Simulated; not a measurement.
# Na8S4, r2SCAN: a self-consistent calculation at fixed positions

Program: an electronic-structure code (development build), plane waves with its own PAW datasets. The cell is a crystal's, with a point defect. It was generated, and needn't be a real material.

## Input

Lengths are in Å, energies in eV and positions fractional. Keys for the starting density, mixing and convergence are left out.

```yaml
crystal:
  lattice:
    - [-3.233653, 3.291098, 6.514713]
    - [3.324798, -3.252377, 6.540925]
    - [3.309291, 3.301803, 0.032467]
  atoms:
    - { symbol: Na, position: [0.130268, 0.122306, 0.502498] }
    - { symbol: Na, position: [0.141335, 0.621333, 0.040225] }
    - { symbol: Na, position: [0.638599, 0.136384, 0.981596] }
    - { symbol: Na, position: [0.642004, 0.598819, 0.510053] }
    - { symbol: S, position: [0.355108, 0.361849, 0.48401] }
    - { symbol: Na, position: [0.387014, 0.886304, 0.999759] }
    - { symbol: Na, position: [0.879695, 0.371947, 0.023602] }
    - { symbol: Na, position: [0.894567, 0.888645, 0.461439] }
    - { symbol: S, position: [0.990438, 0.021242, 0.017835] }
    - { symbol: Na, position: [0.02469, 0.500535, 0.480807] }
    - { symbol: S, position: [0.493766, 0.983655, 0.583798] }
    - { symbol: S, position: [0.510553, 0.490869, 0.973667] }
kpoints:
  mp_grid: { grid: [3, 3, 4], shift: [0.5, 0.0, 0.5] }
magnetization:
  spin_polarized: false
scf:
  occupations: { method: gaussian, width: 0.1031 }
  lower_state_search: "off"
hamiltonian:
  pseudopotentials: { kind: paw }
  xc: r2scan
basis:
  ecutwfc: 500
```

## Result

- Free energy: -15538.2765 eV per cell, -1294.8564 eV per atom (its zero depends on the PAW datasets)
- Energy extrapolated to zero smearing: -15538.2513 eV per cell
- Valence electrons: 96
- k-points at the start of the run: 18
- Spin: not polarised

Electrons near each atom are the smooth valence density's integral over a sphere (radii in Å: Na 1.40, S 1.32). The spheres may overlap, only waves up to 11 Å⁻¹ are summed, and the values aren't ionic charges.

| Atom | Electrons |
|---|---|
| Na 1 | 8.31 |
| Na 2 | 8.28 |
| Na 3 | 8.33 |
| Na 4 | 8.32 |
| S 5 | 5.08 |
| Na 6 | 8.41 |
| Na 7 | 8.37 |
| Na 8 | 8.31 |
| S 9 | 5.35 |
| Na 10 | 8.49 |
| S 11 | 5.28 |
| S 12 | 5.21 |

Long-wave Fourier components of the smooth valence density, as its integral over the cell times exp(-iG·r), in electrons:

| h k l | d, Å | Re | Im |
|---|---|---|---|
| 0 1 0 | 7.575 | -0.93 | -1.22 |
| 1 0 0 | 7.535 | 5.99 | 0.66 |
| 1 1 0 | 6.527 | -1.27 | -3.24 |
| 0 0 1 | 4.674 | 0.70 | -2.22 |
| 1 -1 0 | 4.632 | -6.55 | 0.79 |
| 0 1 1 | 3.996 | 3.29 | 0.05 |
| 1 0 1 | 3.983 | -8.76 | -7.42 |
| 1 0 -1 | 3.961 | -6.95 | 8.24 |
| 0 1 -1 | 3.961 | 0.35 | -6.05 |
| 1 2 0 | 3.947 | 1.70 | 0.43 |
| 2 1 0 | 3.930 | -1.98 | 9.45 |
| 1 1 1 | 3.826 | 20.4 | 1.64 |
| 0 2 0 | 3.788 | 21.6 | -3.19 |
| 1 1 -1 | 3.776 | 14.3 | 3.86 |

This state isn't known to be the ground state.
